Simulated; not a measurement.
# P12Ir2Bi2, PBE: a self-consistent calculation at fixed positions

Program: an electronic-structure code (development build), plane waves with its own PAW datasets. The cell is a known structure type with other elements put in, at an estimated volume. It was generated, and needn't be a real material.

## Input

Lengths are in Å, energies in eV and positions fractional. Keys for the starting density, mixing and convergence are left out.

```yaml
crystal:
  lattice:
    - [6.53251, 0.0, 0.0]
    - [-1.075491, 6.454558, 0.0]
    - [-1.811058, -2.356977, 7.717218]
  atoms:
    - { symbol: P, position: [0.816, 0.6264, 0.29104] }
    - { symbol: P, position: [0.184, 0.3736, 0.70896] }
    - { symbol: Ir, position: [0.7237, 0.3188, 0.1563] }
    - { symbol: Ir, position: [0.2763, 0.6812, 0.8437] }
    - { symbol: Bi, position: [0.47712, 0.80311, 0.29582] }
    - { symbol: Bi, position: [0.52288, 0.19689, 0.70418] }
    - { symbol: P, position: [0.2954, 0.54157, 0.36163] }
    - { symbol: P, position: [0.7046, 0.45843, 0.63837] }
    - { symbol: P, position: [0.4167, 0.24439, 0.04765] }
    - { symbol: P, position: [0.5833, 0.75561, 0.95235] }
    - { symbol: P, position: [0.82154, 0.15176, 0.30762] }
    - { symbol: P, position: [0.17846, 0.84824, 0.69238] }
    - { symbol: P, position: [0.85869, 0.26259, 0.96277] }
    - { symbol: P, position: [0.14131, 0.73741, 0.03723] }
    - { symbol: P, position: [0.70409, 0.93496, 0.59195] }
    - { symbol: P, position: [0.29591, 0.06504, 0.40805] }
kpoints:
  mp_grid: { grid: [3, 3, 3], shift: [0.5, 0.0, 0.0] }
magnetization:
  spin_polarized: false
scf:
  occupations: { method: methfessel_paxton, width: 0.0273 }
  lower_state_search: "off"
hamiltonian:
  pseudopotentials: { kind: paw }
  xc: pbe
basis:
  ecutwfc: 420
```

## Result

- Free energy: -57704.1834 eV per cell, -3606.5115 eV per atom (its zero depends on the PAW datasets)
- Energy extrapolated to zero smearing: -57704.1833 eV per cell
- Valence electrons: 124
- k-points at the start of the run: 14
- Spin: not polarised

Electrons near each atom are the smooth valence density's integral over a sphere (radii in Å: P 1.39, Ir 1.40, Bi 1.40). The spheres may overlap, only waves up to 11 Å⁻¹ are summed, and the values aren't ionic charges.

| Atom | Electrons |
|---|---|
| P 1 | 5.14 |
| P 2 | 5.14 |
| Ir 3 | 17.75 |
| Ir 4 | 17.75 |
| Bi 5 | 13.47 |
| Bi 6 | 13.47 |
| P 7 | 4.46 |
| P 8 | 4.46 |
| P 9 | 5.21 |
| P 10 | 5.21 |
| P 11 | 5.22 |
| P 12 | 5.22 |
| P 13 | 5.14 |
| P 14 | 5.14 |
| P 15 | 4.51 |
| P 16 | 4.51 |

Long-wave Fourier components of the smooth valence density, as its integral over the cell times exp(-iG·r), in electrons:

| h k l | d, Å | Re | Im |
|---|---|---|---|
| 0 0 1 | 7.717 | 8.22 | 0.00 |
| 1 0 0 | 6.202 | -29.4 | 0.00 |
| 0 1 0 | 6.173 | -5.80 | 0.00 |
| 0 1 -1 | 5.701 | -9.67 | 0.00 |
| 1 0 -1 | 5.638 | -17.4 | 0.00 |
| 1 -1 0 | 4.988 | -35.5 | 0.00 |
| 1 0 1 | 4.299 | 22.3 | 0.00 |
| 0 1 1 | 4.253 | -10.5 | 0.00 |
| 1 -1 1 | 4.224 | -6.96 | 0.00 |
| 1 1 -1 | 4.171 | 38.7 | 0.00 |
| 1 -1 -1 | 4.155 | -15.5 | 0.00 |
| 1 1 0 | 3.944 | 20.6 | 0.00 |
| 0 0 2 | 3.859 | -24.0 | 0.00 |
| 0 1 -2 | 3.810 | 31.2 | 0.00 |

This state isn't known to be the ground state.
